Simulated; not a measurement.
# Ta, r2SCAN with spin-orbit coupling: a self-consistent calculation at fixed positions

Program: an electronic-structure code (development build), plane waves with its own PAW datasets. The cell matches entry 1541266 of the Crystallography Open Database, at 1.018 times its volume per atom.

## Input

Lengths are in Å, energies in eV and positions fractional. Keys for the starting density, mixing and convergence are left out.

```yaml
crystal:
  lattice:
    - [-1.661338, 1.661338, 1.661338]
    - [1.661338, -1.661338, 1.661338]
    - [1.661338, 1.661338, -1.661338]
  atoms:
    - { symbol: Ta, position: [0.0, 0.0, 0.0] }
kpoints:
  mp_grid: { grid: [8, 8, 8], shift: [0.5, 0.5, 0.5] }
magnetization:
  noncollinear: true
  spin_orbit: true
scf:
  occupations: { method: fermi_dirac }
hamiltonian:
  pseudopotentials: { kind: paw_fr }
  xc: r2scan
basis:
  ecutwfc: 500
```

## Result

- Free energy: -9920.4348 eV per cell, -9920.4348 eV per atom (its zero depends on the PAW datasets)
- Energy extrapolated to zero smearing: -9920.4128 eV per cell
- Valence electrons: 13
- k-points at the start of the run: 26
- Spin: spinor wavefunctions, with every site's spin moment under 0.01 μB

Electrons near each atom are the smooth valence density's integral over a sphere (radii in Å: Ta 1.40). The spheres may overlap, only waves up to 11 Å⁻¹ are summed, and the values aren't ionic charges.

| Atom | Electrons |
|---|---|
| Ta 1 | 11.30 |

Long-wave Fourier components of the smooth valence density, as its integral over the cell times exp(-iG·r), in electrons:

| h k l | d, Å | Re | Im |
|---|---|---|---|
| 0 0 1 | 2.349 | 4.61 | 0.00 |
| 0 1 0 | 2.349 | 4.61 | 0.00 |
| 0 1 -1 | 2.349 | 4.61 | 0.00 |
| 1 0 0 | 2.349 | 4.61 | 0.00 |
| 1 0 -1 | 2.349 | 4.61 | 0.00 |
| 1 -1 0 | 2.349 | 4.61 | 0.00 |
| 1 1 -1 | 1.661 | 2.23 | 0.00 |
| 1 -1 1 | 1.661 | 2.23 | 0.00 |
| 1 -1 -1 | 1.661 | 2.23 | 0.00 |
| 0 2 -1 | 1.357 | 1.05 | 0.00 |
| 1 1 0 | 1.357 | 1.05 | 0.00 |
| 1 1 -2 | 1.357 | 1.05 | 0.00 |
| 2 0 -1 | 1.357 | 1.05 | 0.00 |
| 0 1 1 | 1.357 | 1.05 | 0.00 |

This state isn't known to be the ground state.
